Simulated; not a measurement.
# Cu2O4Cs4, PBE: a self-consistent calculation at fixed positions

Program: an electronic-structure code (development build), plane waves with its own PAW datasets. The cell matches entry 1536867 of the Crystallography Open Database, at 0.975 times its volume per atom.

## Input

Lengths are in Å, energies in eV and positions fractional. Keys for the starting density, mixing and convergence are left out.

```yaml
crystal:
  lattice:
    - [-1.97157446, 1.97157446, 7.21753901]
    - [1.97157446, -1.97157446, 7.21753901]
    - [3.94314893, 3.94314893, -14.43507801]
  atoms:
    - { symbol: Cu, position: [0.0, 0.0, 0.0] }
    - { symbol: Cu, position: [0.0, 0.0, 0.5] }
    - { symbol: O, position: [0.0, 0.5, 0.25] }
    - { symbol: O, position: [0.0, 0.5, 0.75] }
    - { symbol: O, position: [0.5, 0.0, 0.25] }
    - { symbol: O, position: [0.5, 0.0, 0.75] }
    - { symbol: Cs, position: [0.25, 0.75, 0.25] }
    - { symbol: Cs, position: [0.25, 0.75, 0.75] }
    - { symbol: Cs, position: [0.75, 0.25, 0.25] }
    - { symbol: Cs, position: [0.75, 0.25, 0.75] }
kpoints:
  mp_grid: { grid: [5, 5, 3], shift: [0.5, 0.5, 0.5] }
magnetization:
  spin_polarized: true
scf:
  occupations: { method: methfessel_paxton, width: 0.0136 }
hamiltonian:
  pseudopotentials: { kind: paw }
  xc: pbe
basis:
  ecutwfc: 420
```

## Result

- Free energy: -38183.3690 eV per cell, -3818.3369 eV per atom (its zero depends on the PAW datasets)
- Energy extrapolated to zero smearing: -38183.3690 eV per cell
- Valence electrons: 98
- k-points at the start of the run: 24
- Spin: collinear
- Total spin moment of the cell: about -2.1 μB

Electrons near each atom are the smooth valence density's integral over a sphere (radii in Å: Cu 1.40, O 0.95, Cs 1.40). The spheres may overlap, only waves up to 11 Å⁻¹ are summed, and the values aren't ionic charges. The spin moments are the program's own, from other spheres that don't overlap.

| Atom | Electrons | Spin moment, μB |
|---|---|---|
| Cu 1 | 18.82 | -0.11 |
| Cu 2 | 18.82 | -0.11 |
| O 3 | 5.43 | -0.43 |
| O 4 | 5.43 | -0.43 |
| O 5 | 5.43 | -0.43 |
| O 6 | 5.43 | -0.43 |
| Cs 7 | 7.06 | -0.01 |
| Cs 8 | 7.06 | -0.01 |
| Cs 9 | 7.06 | -0.01 |
| Cs 10 | 7.06 | -0.01 |

Long-wave Fourier components of the smooth valence density, as its integral over the cell times exp(-iG·r), in electrons:

| h k l | d, Å | Re | Im |
|---|---|---|---|
| 1 1 -2 | 7.218 | 30.5 | 0.00 |
| 0 1 0 | 3.804 | 31.4 | 0.00 |
| 0 1 -2 | 3.804 | 31.4 | 0.00 |
| 1 0 0 | 3.804 | 31.4 | 0.00 |
| 1 0 -2 | 3.804 | 31.4 | 0.00 |
| 2 2 -4 | 3.609 | 67.6 | 0.00 |
| 1 2 -4 | 3.050 | 28.9 | 0.00 |
| 1 2 -2 | 3.050 | 28.9 | 0.00 |
| 2 1 -4 | 3.050 | 28.9 | 0.00 |
| 2 1 -2 | 3.050 | 28.9 | 0.00 |
| 0 0 2 | 2.788 | 1.33 | 0.00 |
| 1 -1 0 | 2.788 | 1.33 | 0.00 |
| 1 1 0 | 2.601 | 19.2 | 0.00 |
| 1 1 -4 | 2.601 | 19.2 | 0.00 |

This state isn't known to be the ground state.
